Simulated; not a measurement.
# O4Mn2H8Nb4, PBE +U: a self-consistent calculation at fixed positions

Program: an electronic-structure code (development build), plane waves with its own PAW datasets. The cell is a known structure type with other elements put in, at an estimated volume. It was generated, and needn't be a real material.

## Input

Lengths are in Å, energies in eV and positions fractional. Keys for the starting density, mixing and convergence are left out.

```yaml
crystal:
  lattice:
    - [3.87871942, 3.9363971, -3.33955472]
    - [3.39748541, -3.9363971, 0.0]
    - [2.9162514, 3.9363971, 3.33955472]
  atoms:
    - { symbol: O, position: [0.12095, 0.7581, 0.12095] }
    - { symbol: O, position: [0.62095, 0.7581, 0.62095] }
    - { symbol: O, position: [0.37905, 0.2419, 0.37905] }
    - { symbol: O, position: [0.87905, 0.2419, 0.87905] }
    - { symbol: Mn, position: [0.0, 0.0, 0.0] }
    - { symbol: Mn, position: [0.5, 0.0, 0.5] }
    - { symbol: H, position: [0.1212, 0.7704, 0.2654] }
    - { symbol: H, position: [0.6212, 0.7704, 0.7654] }
    - { symbol: H, position: [0.1869, 0.6134, 0.0427] }
    - { symbol: H, position: [0.6869, 0.6134, 0.5427] }
    - { symbol: H, position: [0.3788, 0.2296, 0.2346] }
    - { symbol: H, position: [0.8788, 0.2296, 0.7346] }
    - { symbol: H, position: [0.3131, 0.3866, 0.4573] }
    - { symbol: H, position: [0.8131, 0.3866, 0.9573] }
    - { symbol: Nb, position: [0.33885, 0.2381, 0.89925] }
    - { symbol: Nb, position: [0.83885, 0.2381, 0.39925] }
    - { symbol: Nb, position: [0.16115, 0.7619, 0.60075] }
    - { symbol: Nb, position: [0.66115, 0.7619, 0.10075] }
kpoints:
  mp_grid: { grid: [3, 4, 4], shift: [0.0, 0.0, 0.0] }
magnetization:
  spin_polarized: true
scf:
  occupations: { method: cold, width: 0.0297 }
hamiltonian:
  pseudopotentials: { kind: paw }
  xc: pbe
  hubbard:
    projectors: atomic
    sites:
      - { species: Mn, l: d, u_eff: 5.82 }
      - { species: Nb, l: d, u_eff: 1.8 }
basis:
  ecutwfc: 420
```

## Result

- Free energy: -28362.0249 eV per cell, -1575.6680 eV per atom (its zero depends on the PAW datasets)
- Energy extrapolated to zero smearing: -28362.0249 eV per cell
- Valence electrons: 114
- k-points at the start of the run: 26
- Spin: collinear
- Total spin moment of the cell: about -9.5 μB

Electrons near each atom are the smooth valence density's integral over a sphere (radii in Å: O 0.95, Mn 1.40, H 0.66, Nb 1.40). The spheres may overlap, only waves up to 11 Å⁻¹ are summed, and the values aren't ionic charges. The spin moments are the program's own, from other spheres that don't overlap.

| Atom | Electrons | Spin moment, μB |
|---|---|---|
| O 1 | 6.29 | -0.05 |
| O 2 | 6.29 | -0.05 |
| O 3 | 6.29 | -0.05 |
| O 4 | 6.29 | -0.05 |
| Mn 5 | 15.85 | 2.28 |
| Mn 6 | 15.85 | 2.28 |
| H 7 | 1.46 | 0.00 |
| H 8 | 1.46 | 0.00 |
| H 9 | 1.46 | 0.00 |
| H 10 | 1.46 | 0.00 |
| H 11 | 1.46 | 0.00 |
| H 12 | 1.46 | 0.00 |
| H 13 | 1.46 | 0.00 |
| H 14 | 1.46 | 0.00 |
| Nb 15 | 11.64 | -1.46 |
| Nb 16 | 11.64 | -1.46 |
| Nb 17 | 11.64 | -1.46 |
| Nb 18 | 11.64 | -1.46 |

Long-wave Fourier components of the smooth valence density, as its integral over the cell times exp(-iG·r), in electrons:

| h k l | d, Å | Re | Im |
|---|---|---|---|
| 0 1 0 | 5.114 | 28.4 | 0.00 |
| 1 0 1 | 5.114 | 28.4 | 0.00 |
| 1 -1 1 | 3.936 | 35.4 | 0.00 |
| 1 1 1 | 3.363 | 13.4 | 0.00 |
| 1 0 -1 | 3.340 | 15.6 | 0.00 |
| 1 1 -1 | 2.946 | 8.25 | 0.00 |
| 2 0 0 | 2.946 | 8.25 | 0.00 |
| 0 0 2 | 2.667 | 26.9 | 0.00 |
| 1 -1 -1 | 2.667 | 26.9 | 0.00 |
| 2 1 0 | 2.559 | 57.4 | 0.00 |
| 0 2 0 | 2.557 | -21.1 | 0.00 |
| 2 0 2 | 2.557 | -21.2 | 0.00 |
| 0 1 -2 | 2.547 | -19.7 | 0.00 |
| 2 -1 0 | 2.547 | -19.7 | 0.00 |

This state isn't known to be the ground state.
